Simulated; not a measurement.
# Cr2O6B2Sn2H8, PBE: a self-consistent calculation at fixed positions

Program: an electronic-structure code (development build), plane waves with its own PAW datasets. The cell is a stack of two films. It was generated, and needn't be a real material.

## Input

Lengths are in Å, energies in eV and positions fractional. Keys for the starting density, mixing and convergence are left out.

```yaml
crystal:
  lattice:
    - [4.543127, -0.001161, 0.003852]
    - [-2.272755, 4.656006, -0.005101]
    - [0.010058, -0.008076, 11.828536]
  atoms:
    - { symbol: Cr, position: [0.86345, 0.317618, 0.222799] }
    - { symbol: Cr, position: [0.152156, 0.90425, 0.052095] }
    - { symbol: O, position: [0.088042, 0.076398, 0.205585] }
    - { symbol: O, position: [0.63113, 0.152222, 0.06826] }
    - { symbol: O, position: [0.496743, 0.000529, 0.309756] }
    - { symbol: O, position: [0.627846, 0.55794, 0.241854] }
    - { symbol: O, position: [0.7184, 0.69367, 0.029323] }
    - { symbol: O, position: [0.207713, 0.616918, 0.136677] }
    - { symbol: B, position: [0.221994, 0.007486, 0.305774] }
    - { symbol: B, position: [0.517843, 0.625615, 0.134642] }
    - { symbol: Sn, position: [0.878115, 0.930237, 0.841494] }
    - { symbol: Sn, position: [0.798184, 0.462942, 0.539041] }
    - { symbol: H, position: [0.972774, 0.642759, 0.874864] }
    - { symbol: H, position: [0.257552, 0.236218, 0.811148] }
    - { symbol: H, position: [0.725804, 0.764142, 0.510241] }
    - { symbol: H, position: [0.416396, 0.161422, 0.570709] }
    - { symbol: H, position: [0.634639, 0.846463, 0.736097] }
    - { symbol: H, position: [0.737354, 0.044005, 0.949921] }
    - { symbol: H, position: [0.057699, 0.563622, 0.648444] }
    - { symbol: H, position: [0.973727, 0.363121, 0.436745] }
kpoints:
  mp_grid: { grid: [5, 4, 2], shift: [0.0, 0.0, 0.0] }
magnetization:
  spin_polarized: false
scf:
  occupations: { method: fermi_dirac }
  lower_state_search: "off"
hamiltonian:
  pseudopotentials: { kind: paw }
  xc: pbe
basis:
  ecutwfc: 420
```

## Result

- Free energy: -22639.6032 eV per cell, -1131.9802 eV per atom (its zero depends on the PAW datasets)
- Energy extrapolated to zero smearing: -22639.3733 eV per cell
- Valence electrons: 106
- k-points at the start of the run: 22
- Spin: not polarised

Electrons near each atom are the smooth valence density's integral over a sphere (radii in Å: Cr 1.40, O 0.95, B 1.15, Sn 1.40, H 0.66). The spheres may overlap, only waves up to 11 Å⁻¹ are summed, and the values aren't ionic charges.

| Atom | Electrons |
|---|---|
| Cr 1 | 13.74 |
| Cr 2 | 13.93 |
| O 3 | 5.79 |
| O 4 | 5.52 |
| O 5 | 5.88 |
| O 6 | 5.73 |
| O 7 | 5.81 |
| O 8 | 5.90 |
| B 9 | 4.40 |
| B 10 | 4.50 |
| Sn 11 | 12.73 |
| Sn 12 | 12.58 |
| H 13 | 0.64 |
| H 14 | 0.63 |
| H 15 | 0.63 |
| H 16 | 0.62 |
| H 17 | 0.70 |
| H 18 | 0.68 |
| H 19 | 0.68 |
| H 20 | 0.69 |

Long-wave Fourier components of the smooth valence density, as its integral over the cell times exp(-iG·r), in electrons:

| h k l | d, Å | Re | Im |
|---|---|---|---|
| 0 0 1 | 11.829 | 23.6 | -29.2 |
| 0 0 2 | 5.914 | -3.61 | -17.7 |
| 0 1 0 | 4.655 | 6.92 | 3.16 |
| 0 1 -1 | 4.334 | 29.1 | 8.49 |
| 0 1 1 | 4.330 | 10.4 | 16.6 |
| 1 -1 0 | 4.084 | -4.16 | -14.7 |
| 1 0 0 | 4.082 | 15.5 | 20.3 |
| 0 0 3 | 3.943 | -16.0 | 9.38 |
| 1 -1 1 | 3.863 | 7.40 | 17.0 |
| 1 0 1 | 3.860 | 2.50 | -3.22 |
| 1 0 -1 | 3.858 | 10.7 | -10.4 |
| 1 -1 -1 | 3.858 | 12.6 | -13.2 |
| 0 1 -2 | 3.660 | -1.75 | -3.15 |
| 0 1 2 | 3.656 | -5.40 | 24.9 |

This state isn't known to be the ground state.
